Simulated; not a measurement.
# CsCrAs2S7, r2SCAN: a self-consistent calculation at fixed positions

Program: an electronic-structure code (development build), plane waves with its own PAW datasets. The cell is a known structure type with other elements put in, then strained and with its atoms displaced. It was generated, and needn't be a real material.

## Input

Lengths are in Å, energies in eV and positions fractional. Keys for the starting density, mixing and convergence are left out.

```yaml
crystal:
  lattice:
    - [4.346303, 4.934918, -0.005498]
    - [4.353463, -4.941358, -0.042967]
    - [0.938991, -0.026932, -6.740692]
  atoms:
    - { symbol: Cs, position: [0.887821, 0.116153, 0.999388] }
    - { symbol: Cr, position: [0.471983, 0.509141, 0.501986] }
    - { symbol: As, position: [0.954459, 0.665911, 0.581118] }
    - { symbol: As, position: [0.352941, 0.055085, 0.414025] }
    - { symbol: S, position: [0.665851, 0.643637, 0.775993] }
    - { symbol: S, position: [0.352669, 0.347009, 0.237383] }
    - { symbol: S, position: [0.830659, 0.512534, 0.340749] }
    - { symbol: S, position: [0.4663, 0.138421, 0.664863] }
    - { symbol: S, position: [0.182643, 0.546753, 0.713444] }
    - { symbol: S, position: [0.467503, 0.831653, 0.284127] }
    - { symbol: S, position: [0.018954, 0.998352, 0.508534] }
kpoints:
  mp_grid: { grid: [3, 3, 3], shift: [0.5, 0.0, 0.5] }
magnetization:
  spin_polarized: false
scf:
  occupations: { method: methfessel_paxton, width: 0.085 }
  lower_state_search: "off"
hamiltonian:
  pseudopotentials: { kind: paw }
  xc: r2scan
basis:
  ecutwfc: 500
```

## Result

- Free energy: -25141.1765 eV per cell, -2285.5615 eV per atom (its zero depends on the PAW datasets)
- Energy extrapolated to zero smearing: -25141.1739 eV per cell
- Valence electrons: 95
- k-points at the start of the run: 14
- Spin: not polarised

Electrons near each atom are the smooth valence density's integral over a sphere (radii in Å: Cs 1.40, Cr 1.40, As 1.40, S 1.32). The spheres may overlap, only waves up to 11 Å⁻¹ are summed, and the values aren't ionic charges.

| Atom | Electrons |
|---|---|
| Cs 1 | 6.69 |
| Cr 2 | 13.30 |
| As 3 | 14.83 |
| As 4 | 15.11 |
| S 5 | 5.32 |
| S 6 | 5.41 |
| S 7 | 5.34 |
| S 8 | 5.52 |
| S 9 | 5.58 |
| S 10 | 5.59 |
| S 11 | 5.49 |

Long-wave Fourier components of the smooth valence density, as its integral over the cell times exp(-iG·r), in electrons:

| h k l | d, Å | Re | Im |
|---|---|---|---|
| 0 0 1 | 6.735 | -40.6 | 0.16 |
| 0 1 0 | 6.491 | -6.76 | 5.48 |
| 1 0 0 | 6.489 | -8.40 | -7.17 |
| 0 1 1 | 4.963 | -0.96 | -18.8 |
| 1 -1 0 | 4.938 | 8.88 | -18.3 |
| 1 0 1 | 4.934 | 1.57 | 22.2 |
| 1 0 -1 | 4.449 | 14.9 | 0.67 |
| 0 1 -1 | 4.430 | 15.7 | -0.09 |
| 1 1 0 | 4.305 | -8.53 | 1.72 |
| 1 -1 -1 | 3.997 | -4.73 | 23.4 |
| 1 -1 1 | 3.968 | -4.35 | 24.3 |
| 1 1 1 | 3.889 | -3.31 | -1.50 |
| 1 1 -1 | 3.412 | 17.7 | -3.07 |
| 0 0 2 | 3.368 | 12.8 | 0.27 |

This state isn't known to be the ground state.
